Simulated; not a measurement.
# F6NaYCs2, PBE: a self-consistent calculation at fixed positions

Program: an electronic-structure code (development build), plane waves with its own PAW datasets. The cell is a known structure type with other elements put in, at an estimated volume. It was generated, and needn't be a real material.

## Input

Lengths are in Å, energies in eV and positions fractional. Keys for the starting density, mixing and convergence are left out.

```yaml
crystal:
  lattice:
    - [0.0, 4.534225, 4.534225]
    - [4.534225, 0.0, 4.534225]
    - [4.534225, 4.534225, 0.0]
  atoms:
    - { symbol: F, position: [0.756, 0.244, 0.244] }
    - { symbol: F, position: [0.244, 0.756, 0.244] }
    - { symbol: F, position: [0.244, 0.756, 0.756] }
    - { symbol: F, position: [0.756, 0.244, 0.756] }
    - { symbol: F, position: [0.244, 0.244, 0.756] }
    - { symbol: F, position: [0.756, 0.756, 0.244] }
    - { symbol: Na, position: [0.5, 0.5, 0.5] }
    - { symbol: "Y", position: [0.0, 0.0, 0.0] }
    - { symbol: Cs, position: [0.25, 0.25, 0.25] }
    - { symbol: Cs, position: [0.75, 0.75, 0.75] }
kpoints:
  mp_grid: { grid: [4, 4, 4], shift: [0.0, 0.0, 0.0] }
magnetization:
  spin_polarized: false
scf:
  occupations: { method: fermi_dirac }
  lower_state_search: "off"
hamiltonian:
  pseudopotentials: { kind: paw }
  xc: pbe
basis:
  ecutwfc: 420
```

## Result

- Free energy: -21543.4242 eV per cell, -2154.3424 eV per atom (its zero depends on the PAW datasets)
- Energy extrapolated to zero smearing: -21543.4242 eV per cell
- Valence electrons: 80
- k-points at the start of the run: 8
- Spin: not polarised

Electrons near each atom are the smooth valence density's integral over a sphere (radii in Å: F 0.96, Na 1.40, Y 1.40, Cs 1.40). The spheres may overlap, only waves up to 11 Å⁻¹ are summed, and the values aren't ionic charges.

| Atom | Electrons |
|---|---|
| F 1 | 6.71 |
| F 2 | 6.71 |
| F 3 | 6.71 |
| F 4 | 6.71 |
| F 5 | 6.71 |
| F 6 | 6.71 |
| Na 7 | 8.38 |
| Y 8 | 8.99 |
| Cs 9 | 6.70 |
| Cs 10 | 6.70 |

Long-wave Fourier components of the smooth valence density, as its integral over the cell times exp(-iG·r), in electrons:

| h k l | d, Å | Re | Im |
|---|---|---|---|
| 0 0 1 | 5.236 | 1.65 | 0.00 |
| 0 1 0 | 5.236 | 1.65 | 0.00 |
| 1 0 0 | 5.236 | 1.65 | 0.00 |
| 1 1 1 | 5.236 | 1.65 | 0.00 |
| 0 1 1 | 4.534 | 17.2 | 0.00 |
| 1 0 1 | 4.534 | 17.2 | 0.00 |
| 1 1 0 | 4.534 | 17.2 | 0.00 |
| 0 1 -1 | 3.206 | 7.87 | 0.00 |
| 1 0 -1 | 3.206 | 7.87 | 0.00 |
| 1 1 2 | 3.206 | 7.87 | 0.00 |
| 1 -1 0 | 3.206 | 7.87 | 0.00 |
| 1 2 1 | 3.206 | 7.87 | 0.00 |
| 2 1 1 | 3.206 | 7.87 | 0.00 |
| 0 1 2 | 2.734 | -2.06 | 0.00 |

This state isn't known to be the ground state.
